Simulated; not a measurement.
# H8N4Li4, a composed functional: a self-consistent calculation at fixed positions

Program: an electronic-structure code (development build), plane waves with its own PAW datasets. The cell is a known structure type with other elements put in, at an estimated volume, with no exact symmetry. It was generated, and needn't be a real material.

## Input

Lengths are in Å, energies in eV and positions fractional. Keys for the starting density, mixing and convergence are left out.

```yaml
crystal:
  lattice:
    - [-0.01483749, 5.04729804, 0.01369591]
    - [5.01804317, -0.01483749, 0.00323114]
    - [2.49830585, 2.50225446, -5.10546749]
  atoms:
    - { symbol: H, position: [0.504371, 0.511252, 0.753988] }
    - { symbol: H, position: [0.49827, 0.239867, 0.24938] }
    - { symbol: H, position: [0.753726, 0.700695, 0.772782] }
    - { symbol: H, position: [0.290108, 0.501451, 0.230547] }
    - { symbol: "N", position: [0.376558, 0.354895, 0.75958] }
    - { symbol: "N", position: [0.693758, 0.133202, 0.220197] }
    - { symbol: "N", position: [0.892793, 0.879326, 0.753942] }
    - { symbol: "N", position: [0.12629, 0.631273, 0.225669] }
    - { symbol: Li, position: [0.981874, 0.001011, 0.993131] }
    - { symbol: Li, position: [0.74811, 0.252731, 0.486489] }
    - { symbol: Li, position: [0.498907, 0.006453, 0.007599] }
    - { symbol: Li, position: [0.970815, 0.48693, 0.013514] }
    - { symbol: H, position: [0.310191, 0.419923, 0.613307] }
    - { symbol: H, position: [0.619712, 0.95535, 0.353688] }
    - { symbol: H, position: [0.070823, 0.952881, 0.623171] }
    - { symbol: H, position: [0.045958, 0.666591, 0.394636] }
kpoints:
  mp_grid: { grid: [4, 4, 4], shift: [0.5, 0.5, 0.0] }
magnetization:
  spin_polarized: false
scf:
  occupations: { method: cold, width: 0.0726 }
  lower_state_search: "off"
hamiltonian:
  pseudopotentials: { kind: paw }
  xc: { exchange: rpw86, correlation: lyp }
basis:
  ecutwfc: 420
```

## Result

- Free energy: -2516.3604 eV per cell, -157.2725 eV per atom (its zero depends on the PAW datasets)
- Energy extrapolated to zero smearing: -2516.3604 eV per cell
- Valence electrons: 40
- k-points at the start of the run: 32
- Spin: not polarised

Electrons near each atom are the smooth valence density's integral over a sphere (radii in Å: H 0.66, N 1.02, Li 1.40). The spheres may overlap, only waves up to 11 Å⁻¹ are summed, and the values aren't ionic charges.

| Atom | Electrons |
|---|---|
| H 1 | 1.02 |
| H 2 | 0.84 |
| H 3 | 0.88 |
| H 4 | 0.91 |
| N 5 | 5.28 |
| N 6 | 5.40 |
| N 7 | 5.37 |
| N 8 | 5.19 |
| Li 9 | 3.45 |
| Li 10 | 3.05 |
| Li 11 | 3.03 |
| Li 12 | 3.45 |
| H 13 | 0.96 |
| H 14 | 1.27 |
| H 15 | 1.27 |
| H 16 | 0.91 |

Long-wave Fourier components of the smooth valence density, as its integral over the cell times exp(-iG·r), in electrons:

| h k l | d, Å | Re | Im |
|---|---|---|---|
| 0 0 1 | 5.114 | 4.82 | -0.29 |
| 1 0 0 | 4.536 | 3.12 | 2.97 |
| 1 0 1 | 4.516 | 2.87 | -1.69 |
| 0 1 0 | 4.507 | 1.56 | -2.40 |
| 0 1 1 | 4.503 | 1.49 | 1.60 |
| 1 -1 0 | 3.569 | -2.55 | 0.30 |
| 1 1 1 | 3.548 | -2.71 | -0.55 |
| 1 -1 -1 | 2.931 | -3.13 | -16.0 |
| 1 -1 1 | 2.923 | 1.38 | 16.4 |
| 1 1 0 | 2.922 | 1.95 | 15.5 |
| 1 1 2 | 2.909 | -0.38 | -15.1 |
| 1 0 -1 | 2.832 | 0.79 | -0.18 |
| 0 1 -1 | 2.822 | 2.31 | 0.88 |
| 0 1 2 | 2.818 | 1.91 | -1.38 |

This state isn't known to be the ground state.
